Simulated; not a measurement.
# Cu2CaS2, PBE0: a self-consistent calculation at fixed positions

Program: an electronic-structure code (development build), plane waves with its own PAW datasets. The cell is strained, with displaced atoms. It was generated, and needn't be a real material.

## Input

Lengths are in Å, energies in eV and positions fractional. Keys for the starting density, mixing and convergence are left out.

```yaml
crystal:
  lattice:
    - [1.986055, 3.43234, -0.005022]
    - [-2.003084, 3.442172, -0.012767]
    - [0.012822, -0.017004, 6.59825]
  atoms:
    - { symbol: Cu, position: [0.308335, 0.389311, 0.382922], spin: 1.0 }
    - { symbol: Cu, position: [0.669853, 0.677082, 0.630686], spin: 1.0 }
    - { symbol: Ca, position: [0.047486, 0.917041, 0.972282] }
    - { symbol: S, position: [0.327508, 0.303727, 0.752264] }
    - { symbol: S, position: [0.640773, 0.683814, 0.255808] }
kpoints:
  mp_grid: { grid: [3, 3, 2], shift: [0, 0, 0] }
magnetization:
  spin_polarized: true
scf:
  occupations: { method: fermi_dirac }
hamiltonian:
  pseudopotentials: { kind: paw }
  xc: pbe0
basis:
  ecutwfc: 420
```

## Result

The hybrid ran on the mesh above. Its free energy and density were then corrected to a 5×5×3 mesh, by adding the change that a PBE run showed between the two meshes.

- Free energy: -16877.0965 eV per cell, -3375.4193 eV per atom (its zero depends on the PAW datasets)
- Valence electrons: 60
- k-points at the start of the run: 10
- Spin: collinear, with every site's spin moment under 0.01 μB

Electrons near each atom are the smooth valence density's integral over a sphere (radii in Å: Cu 1.40, Ca 1.40, S 1.32). The spheres may overlap, only waves up to 11 Å⁻¹ are summed, and the values aren't ionic charges.

| Atom | Electrons |
|---|---|
| Cu 1 | 18.50 |
| Cu 2 | 18.54 |
| Ca 3 | 8.50 |
| S 4 | 5.54 |
| S 5 | 5.44 |

Long-wave Fourier components of the smooth valence density, as its integral over the cell times exp(-iG·r), in electrons:

| h k l | d, Å | Re | Im |
|---|---|---|---|
| 0 0 1 | 6.598 | -17.1 | 2.51 |
| 0 1 0 | 3.458 | -15.7 | 7.00 |
| 1 0 0 | 3.443 | -10.7 | -3.12 |
| 1 1 0 | 3.437 | -11.5 | 2.82 |
| 0 0 2 | 3.299 | -0.11 | 2.39 |
| 0 1 -1 | 3.070 | 29.1 | -3.22 |
| 0 1 1 | 3.055 | 6.23 | 4.53 |
| 1 1 -1 | 3.055 | 1.15 | 1.90 |
| 1 0 1 | 3.053 | 0.24 | -0.63 |
| 1 0 -1 | 3.051 | 27.9 | -0.11 |
| 1 1 1 | 3.042 | 28.2 | -3.42 |
| 0 1 -2 | 2.394 | -14.9 | 3.44 |
| 1 1 -2 | 2.386 | 29.2 | -1.51 |
| 1 0 2 | 2.383 | 29.6 | -0.05 |

This state isn't known to be the ground state.
